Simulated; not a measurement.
# Ag2N2Mn6, r2SCAN: a self-consistent calculation at fixed positions

Program: an electronic-structure code (development build), plane waves with its own PAW datasets. The cell is disordered. It was generated, and needn't be a real material.

## Input

Lengths are in Å, energies in eV and positions fractional. Keys for the starting density, mixing and convergence are left out.

```yaml
crystal:
  lattice:
    - [5.849743, -0.316043, 0.075201]
    - [0.226241, 4.332571, 0.400573]
    - [1.973781, 1.008485, 5.317206]
  atoms:
    - { symbol: Ag, position: [0.290409, 0.992338, 0.152658] }
    - { symbol: Ag, position: [0.281998, 0.718794, 0.671867] }
    - { symbol: "N", position: [0.957144, 0.107072, 0.382941] }
    - { symbol: "N", position: [0.372549, 0.380103, 0.273714] }
    - { symbol: Mn, position: [0.013212, 0.562471, 0.142113] }
    - { symbol: Mn, position: [0.803136, 0.651112, 0.570367] }
    - { symbol: Mn, position: [0.675109, 0.114936, 0.239529] }
    - { symbol: Mn, position: [0.663495, 0.714556, 0.007094] }
    - { symbol: Mn, position: [0.080508, 0.233449, 0.640867] }
    - { symbol: Mn, position: [0.494881, 0.214322, 0.669078] }
kpoints:
  mp_grid: { grid: [4, 4, 4], shift: [0.0, 0.5, 0.0] }
magnetization:
  spin_polarized: false
scf:
  occupations: { method: cold, width: 0.0724 }
  lower_state_search: "off"
hamiltonian:
  pseudopotentials: { kind: paw }
  xc: r2scan
basis:
  ecutwfc: 500
```

## Result

- Free energy: -39387.8570 eV per cell, -3938.7857 eV per atom (its zero depends on the PAW datasets)
- Energy extrapolated to zero smearing: -39387.8579 eV per cell
- Valence electrons: 138
- k-points at the start of the run: 32
- Spin: not polarised

Electrons near each atom are the smooth valence density's integral over a sphere (radii in Å: Ag 1.40, N 1.02, Mn 1.40). The spheres may overlap, only waves up to 11 Å⁻¹ are summed, and the values aren't ionic charges.

| Atom | Electrons |
|---|---|
| Ag 1 | 18.52 |
| Ag 2 | 18.39 |
| N 3 | 4.85 |
| N 4 | 4.73 |
| Mn 5 | 14.62 |
| Mn 6 | 14.68 |
| Mn 7 | 14.73 |
| Mn 8 | 14.60 |
| Mn 9 | 14.65 |
| Mn 10 | 14.57 |

Long-wave Fourier components of the smooth valence density, as the integral over the cell of the density times exp(-iG·r), in electrons:

| h k l | d, Å | Re | Im |
|---|---|---|---|
| 1 0 0 | 5.469 | -3.30 | -6.56 |
| 0 0 1 | 5.167 | -6.51 | -2.80 |
| 1 0 1 | 4.688 | 2.94 | -1.52 |
| 0 1 0 | 4.163 | 4.36 | 4.76 |
| 0 1 1 | 3.843 | -1.79 | 0.44 |
| 1 -1 0 | 3.497 | -10.8 | -11.5 |
| 1 1 1 | 3.428 | -4.85 | 0.08 |
| 1 0 -1 | 3.223 | -14.4 | 5.38 |
| 1 1 0 | 3.155 | -18.2 | -5.51 |
| 1 -1 -1 | 2.921 | 0.77 | -12.9 |
| 2 0 1 | 2.882 | -4.38 | -6.55 |
| 1 -1 1 | 2.871 | -8.29 | 7.91 |
| 0 1 -1 | 2.856 | 6.52 | 23.4 |
| 1 0 2 | 2.748 | -9.66 | 15.4 |

This state isn't known to be the ground state. Spin polarisation was switched off, and a magnetic state may lie much lower.
